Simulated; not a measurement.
# Sm2Se2, PBE +U: a self-consistent calculation at fixed positions

Program: an electronic-structure code (development build), plane waves with its own PAW datasets. The cell is a known structure type with other elements put in, at an estimated volume. It was generated, and needn't be a real material.

## Input

Lengths are in Å, energies in eV and positions fractional. Keys for the starting density, mixing and convergence are left out.

```yaml
crystal:
  lattice:
    - [6.27158661, 3.13579331, 3.13579331]
    - [3.13579331, 6.27158661, 3.13579331]
    - [3.13579331, 3.13579331, 6.27158661]
  atoms:
    - { symbol: Sm, position: [0.0, 0.0, 0.0], spin: 6.0 }
    - { symbol: Sm, position: [0.5, 0.5, 0.5], spin: 6.0 }
    - { symbol: Se, position: [0.25, 0.25, 0.25] }
    - { symbol: Se, position: [0.75, 0.75, 0.75] }
kpoints:
  mp_grid: { grid: [5, 5, 5], shift: [0.0, 0.0, 0.0] }
magnetization:
  spin_polarized: true
scf:
  occupations: { method: fermi_dirac }
hamiltonian:
  pseudopotentials: { kind: paw }
  xc: pbe
  hubbard:
    projectors: all-electron-ortho-atomic
    sites: [{ species: Sm, l: f, u_eff: 2.37 }]
basis:
  ecutwfc: 420
```

## Result

- Free energy: -27434.6722 eV per cell, -6858.6680 eV per atom (its zero depends on the PAW datasets)
- Energy extrapolated to zero smearing: -27434.6424 eV per cell
- Valence electrons: 64
- k-points at the start of the run: 19
- Spin: collinear
- Total spin moment of the cell: about 12.0 μB

Electrons near each atom are the smooth valence density's integral over a sphere (radii in Å: Sm 1.40, Se 1.40). The spheres may overlap, only waves up to 11 Å⁻¹ are summed, and the values aren't ionic charges. The spin moments are the program's own, from other spheres that don't overlap.

| Atom | Electrons | Spin moment, μB |
|---|---|---|
| Sm 1 | 13.79 | 5.83 |
| Sm 2 | 13.79 | 5.83 |
| Se 3 | 15.10 | -0.06 |
| Se 4 | 15.10 | -0.06 |

Long-wave Fourier components of the smooth valence density, as its integral over the cell times exp(-iG·r), in electrons:

| h k l | d, Å | Re | Im |
|---|---|---|---|
| 2 2 2 | 3.621 | -3.88 | 0.00 |
| 0 1 1 | 3.621 | -3.87 | 0.00 |
| 1 1 0 | 3.621 | -3.87 | 0.00 |
| 1 0 1 | 3.621 | -3.87 | 0.00 |
| 1 2 1 | 3.136 | 40.9 | 0.00 |
| 1 1 2 | 3.136 | 40.9 | 0.00 |
| 2 1 1 | 3.136 | 40.9 | 0.00 |
| 2 3 3 | 2.217 | 29.6 | 0.00 |
| 3 3 2 | 2.217 | 29.6 | 0.00 |
| 3 2 3 | 2.217 | 29.6 | 0.00 |
| 0 1 -1 | 2.217 | 29.5 | 0.00 |
| 1 0 -1 | 2.217 | 29.5 | 0.00 |
| 1 -1 0 | 2.217 | 29.5 | 0.00 |
| 3 4 3 | 1.891 | -5.02 | 0.00 |

This state isn't known to be the ground state. An open f shell has many self-consistent states, and a run often ends in a higher one.
